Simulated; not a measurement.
# Ni2SmPSb, PBE: a self-consistent calculation at fixed positions

Program: an electronic-structure code (development build), plane waves with its own PAW datasets. The cell is a crystal's, with a point defect. It was generated, and needn't be a real material.

## Input

Lengths are in Å, energies in eV and positions fractional. Keys for the starting density, mixing and convergence are left out.

```yaml
crystal:
  lattice:
    - [0.025402, 4.082631, -0.045748]
    - [4.166449, 0.025402, -0.032453]
    - [2.134859, 2.108899, -4.97245]
  atoms:
    - { symbol: Ni, position: [0.69666, 0.258717, 0.454299] }
    - { symbol: Ni, position: [0.265421, 0.78471, 0.480696] }
    - { symbol: Sm, position: [0.965703, 0.052538, 0.976596] }
    - { symbol: P, position: [0.403285, 0.42932, 0.270182] }
    - { symbol: Sb, position: [0.545718, 0.634306, 0.717341] }
kpoints:
  mp_grid: { grid: [5, 5, 4], shift: [0.0, 0.0, 0.0] }
magnetization:
  spin_polarized: false
scf:
  occupations: { method: fermi_dirac }
  lower_state_search: "off"
hamiltonian:
  pseudopotentials: { kind: paw }
  xc: pbe
basis:
  ecutwfc: 420
```

## Result

- Free energy: -27160.5652 eV per cell, -5432.1130 eV per atom (its zero depends on the PAW datasets)
- Energy extrapolated to zero smearing: -27160.1638 eV per cell
- Valence electrons: 72
- k-points at the start of the run: 51
- Spin: not polarised

Electrons near each atom are the smooth valence density's integral over a sphere (radii in Å: Ni 1.38, Sm 1.40, P 1.39, Sb 1.40). The spheres may overlap, only waves up to 11 Å⁻¹ are summed, and the values aren't ionic charges.

| Atom | Electrons |
|---|---|
| Ni 1 | 18.38 |
| Ni 2 | 18.41 |
| Sm 3 | 13.76 |
| P 4 | 5.44 |
| Sb 5 | 13.82 |

Long-wave Fourier components of the smooth valence density, as its integral over the cell times exp(-iG·r), in electrons:

| h k l | d, Å | Re | Im |
|---|---|---|---|
| 0 0 1 | 4.932 | -22.1 | 3.66 |
| 0 1 1 | 3.859 | -1.62 | -8.27 |
| 0 1 0 | 3.817 | 2.99 | 2.97 |
| 1 0 1 | 3.801 | 16.3 | -1.53 |
| 1 0 0 | 3.742 | -8.34 | 2.93 |
| 1 1 1 | 2.933 | -7.93 | -0.21 |
| 1 -1 0 | 2.898 | -9.72 | 2.43 |
| 0 1 2 | 2.601 | 21.7 | -1.64 |
| 1 0 2 | 2.589 | 7.11 | 0.19 |
| 0 1 -1 | 2.562 | 13.8 | -0.53 |
| 1 1 2 | 2.551 | 21.1 | 14.1 |
| 1 0 -1 | 2.533 | 14.8 | 6.08 |
| 1 -1 1 | 2.504 | 21.9 | 19.6 |
| 1 -1 -1 | 2.493 | 33.3 | -2.05 |

This state isn't known to be the ground state.
